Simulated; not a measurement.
# Al3Au3Gd3, PBE: a self-consistent calculation at fixed positions

Program: an electronic-structure code (development build), plane waves with its own PAW datasets. The cell is a known structure type with other elements put in, then strained and with its atoms displaced. It was generated, and needn't be a real material.

## Input

Lengths are in Å, energies in eV and positions fractional. Keys for the starting density, mixing and convergence are left out.

```yaml
crystal:
  lattice:
    - [3.866889, 6.563673, 0.085336]
    - [-3.856587, 6.557725, 0.154999]
    - [-0.038015, 0.075719, 3.991544]
  atoms:
    - { symbol: Al, position: [0.726296, 0.257804, 0.49787] }
    - { symbol: Al, position: [0.233561, 0.007252, 0.511377] }
    - { symbol: Al, position: [0.986626, 0.797887, 0.489538] }
    - { symbol: Au, position: [0.02516, 0.973324, 0.009408] }
    - { symbol: Au, position: [0.314672, 0.331768, 0.495781] }
    - { symbol: Au, position: [0.643163, 0.66265, 0.527428] }
    - { symbol: Gd, position: [0.425008, 0.575843, 0.024978] }
    - { symbol: Gd, position: [0.58381, 0.032313, 0.992452] }
    - { symbol: Gd, position: [0.982961, 0.413603, 0.99917] }
kpoints:
  mp_grid: { grid: [3, 3, 5], shift: [0.5, 0.5, 0.0] }
magnetization:
  spin_polarized: false
scf:
  occupations: { method: fermi_dirac }
  lower_state_search: "off"
hamiltonian:
  pseudopotentials: { kind: paw }
  xc: pbe
basis:
  ecutwfc: 420
```

## Result

- Free energy: -69042.1762 eV per cell, -7671.3529 eV per atom (its zero depends on the PAW datasets)
- Energy extrapolated to zero smearing: -69040.8887 eV per cell
- Valence electrons: 120
- k-points at the start of the run: 23
- Spin: not polarised

Electrons near each atom are the smooth valence density's integral over a sphere (radii in Å: Al 1.40, Au 1.40, Gd 1.40). The spheres may overlap, only waves up to 11 Å⁻¹ are summed, and the values aren't ionic charges.

| Atom | Electrons |
|---|---|
| Al 1 | 1.98 |
| Al 2 | 2.01 |
| Al 3 | 2.11 |
| Au 4 | 18.07 |
| Au 5 | 17.93 |
| Au 6 | 17.91 |
| Gd 7 | 15.91 |
| Gd 8 | 15.85 |
| Gd 9 | 15.82 |

Long-wave Fourier components of the smooth valence density, as its integral over the cell times exp(-iG·r), in electrons:

| h k l | d, Å | Re | Im |
|---|---|---|---|
| 1 0 0 | 6.660 | -10.5 | -2.37 |
| 0 1 0 | 6.648 | -9.82 | -1.75 |
| 1 1 0 | 6.557 | -4.88 | -1.22 |
| 0 0 1 | 3.989 | 20.7 | -0.11 |
| 1 -1 0 | 3.861 | 24.7 | 16.0 |
| 2 1 0 | 3.808 | 22.9 | -18.5 |
| 1 2 0 | 3.801 | 26.4 | 33.0 |
| 0 1 1 | 3.474 | 15.1 | -0.07 |
| 1 1 1 | 3.466 | 20.2 | -1.29 |
| 1 0 1 | 3.427 | 13.2 | 0.80 |
| 1 0 -1 | 3.418 | 19.7 | 2.51 |
| 0 1 -1 | 3.369 | 17.0 | -0.86 |
| 1 1 -1 | 3.353 | 15.5 | 5.96 |
| 2 0 0 | 3.330 | 23.3 | -5.69 |

This state isn't known to be the ground state.
